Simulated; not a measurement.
# Y2CdSe2I6, r2SCAN: a self-consistent calculation at fixed positions

Program: an electronic-structure code (development build), plane waves with its own PAW datasets. The cell is a known structure type with other elements put in, then strained and with its atoms displaced. It was generated, and needn't be a real material.

## Input

Lengths are in Å, energies in eV and positions fractional. Keys for the starting density, mixing and convergence are left out.

```yaml
crystal:
  lattice:
    - [7.288658, -0.031509, 0.011487]
    - [-3.671617, 6.293075, -0.007982]
    - [0.030927, -4.187742, 8.04114]
  atoms:
    - { symbol: "Y", position: [0.805603, 0.610101, 0.408923] }
    - { symbol: "Y", position: [0.197117, 0.397567, 0.590883] }
    - { symbol: Cd, position: [0.007081, 0.003862, 0.999317] }
    - { symbol: Se, position: [0.624213, 0.244331, 0.868906] }
    - { symbol: Se, position: [0.382714, 0.75579, 0.136637] }
    - { symbol: I, position: [0.741989, 0.0261, 0.764198] }
    - { symbol: I, position: [0.735093, 0.476066, 0.757308] }
    - { symbol: I, position: [0.277001, 0.020945, 0.764066] }
    - { symbol: I, position: [0.256096, 0.987338, 0.24112] }
    - { symbol: I, position: [0.723352, 0.976358, 0.242342] }
    - { symbol: I, position: [0.262063, 0.516942, 0.237662] }
kpoints:
  mp_grid: { grid: [3, 3, 3], shift: [0.0, 0.5, 0.5] }
magnetization:
  spin_polarized: false
scf:
  occupations: { method: fermi_dirac }
  lower_state_search: "off"
hamiltonian:
  pseudopotentials: { kind: paw }
  xc: r2scan
basis:
  ecutwfc: 500
```

## Result

- Free energy: -72089.5805 eV per cell, -6553.5982 eV per atom (its zero depends on the PAW datasets)
- Energy extrapolated to zero smearing: -72089.4113 eV per cell
- Valence electrons: 176
- k-points at the start of the run: 14
- Spin: not polarised

Electrons near each atom are the smooth valence density's integral over a sphere (radii in Å: Y 1.40, Cd 1.40, Se 1.40, I 1.40). The spheres may overlap, only waves up to 11 Å⁻¹ are summed, and the values aren't ionic charges.

| Atom | Electrons |
|---|---|
| Y 1 | 8.65 |
| Y 2 | 8.66 |
| Cd 3 | 18.79 |
| Se 4 | 16.53 |
| Se 5 | 16.45 |
| I 6 | 15.52 |
| I 7 | 15.47 |
| I 8 | 15.46 |
| I 9 | 15.36 |
| I 10 | 15.49 |
| I 11 | 15.52 |

Long-wave Fourier components of the smooth valence density, as its integral over the cell times exp(-iG·r), in electrons:

| h k l | d, Å | Re | Im |
|---|---|---|---|
| 0 0 1 | 8.040 | 28.8 | -0.32 |
| 1 -1 0 | 6.115 | -3.79 | -0.09 |
| 1 0 0 | 6.080 | -5.66 | -0.43 |
| 0 1 -1 | 6.076 | -6.06 | -1.02 |
| 1 -1 1 | 5.610 | 34.3 | -2.18 |
| 0 1 0 | 5.566 | 33.8 | -1.69 |
| 1 0 -1 | 5.564 | 33.4 | -0.82 |
| 1 -1 -1 | 4.358 | -33.0 | 1.85 |
| 1 0 1 | 4.354 | -33.1 | -0.57 |
| 0 1 -2 | 4.350 | -33.1 | -2.78 |
| 0 0 2 | 4.020 | -54.6 | 1.25 |
| 1 -1 2 | 3.842 | 55.9 | -1.11 |
| 0 1 1 | 3.824 | 58.4 | -1.23 |
| 1 0 -2 | 3.821 | 57.3 | -0.58 |

This state isn't known to be the ground state.
